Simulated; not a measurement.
# Lu2Ni2, a composed functional: a self-consistent calculation at fixed positions

Program: an electronic-structure code (development build), plane waves with its own PAW datasets. The cell is a known structure type with other elements put in, at an estimated volume. It was generated, and needn't be a real material.

## Input

Lengths are in Å, energies in eV and positions fractional. Keys for the starting density, mixing and convergence are left out.

```yaml
crystal:
  lattice:
    - [1.93331162, 3.34859233, 0.0]
    - [-1.93331162, 3.34859233, 0.0]
    - [0.0, 0.0, 5.28310987]
  atoms:
    - { symbol: Lu, position: [0.3333, 0.3334, 0.25] }
    - { symbol: Lu, position: [0.6666, 0.6667, 0.75] }
    - { symbol: Ni, position: [0.0, 0.0, 0.0] }
    - { symbol: Ni, position: [0.0, 0.0, 0.5] }
kpoints:
  mp_grid: { grid: [5, 5, 4], shift: [0.0, 0.0, 0.5] }
magnetization:
  spin_polarized: false
scf:
  occupations: { method: fermi_dirac }
  lower_state_search: "off"
hamiltonian:
  pseudopotentials: { kind: paw }
  xc:
    exchange: { pbe: { weight: 1.0, kappa: 0.849, mu: 0.2769 } }
    correlation: { pbe: { weight: 1.0, beta: 0.048 } }
basis:
  ecutwfc: 420
```

## Result

- Free energy: -41382.1706 eV per cell, -10345.5427 eV per atom (its zero depends on the PAW datasets)
- Energy extrapolated to zero smearing: -41382.1446 eV per cell
- Valence electrons: 86
- k-points at the start of the run: 18
- Spin: not polarised

Electrons near each atom are the smooth valence density's integral over a sphere (radii in Å: Lu 1.40, Ni 1.38). The spheres may overlap, only waves up to 11 Å⁻¹ are summed, and the values aren't ionic charges.

| Atom | Electrons |
|---|---|
| Lu 1 | 23.25 |
| Lu 2 | 23.25 |
| Ni 3 | 18.03 |
| Ni 4 | 18.03 |

Long-wave Fourier components of the smooth valence density, as its integral over the cell times exp(-iG·r), in electrons:

| h k l | d, Å | Re | Im |
|---|---|---|---|
| 0 1 0 | 3.349 | 10.5 | 0.01 |
| 1 0 0 | 3.349 | 10.5 | -0.01 |
| 1 1 0 | 3.349 | 10.5 | 0.00 |
| 0 1 1 | 2.828 | -28.8 | 0.01 |
| 0 1 -1 | 2.828 | 28.8 | -0.01 |
| 1 0 1 | 2.828 | -28.8 | -0.01 |
| 1 0 -1 | 2.828 | 28.8 | 0.01 |
| 1 1 1 | 2.828 | 28.8 | 0.00 |
| 1 1 -1 | 2.828 | -28.8 | 0.00 |
| 0 0 2 | 2.642 | -6.38 | 0.00 |
| 0 1 2 | 2.074 | 34.5 | 0.00 |
| 0 1 -2 | 2.074 | 34.5 | 0.00 |
| 1 0 2 | 2.074 | 34.5 | 0.00 |
| 1 0 -2 | 2.074 | 34.5 | 0.00 |

This state isn't known to be the ground state.
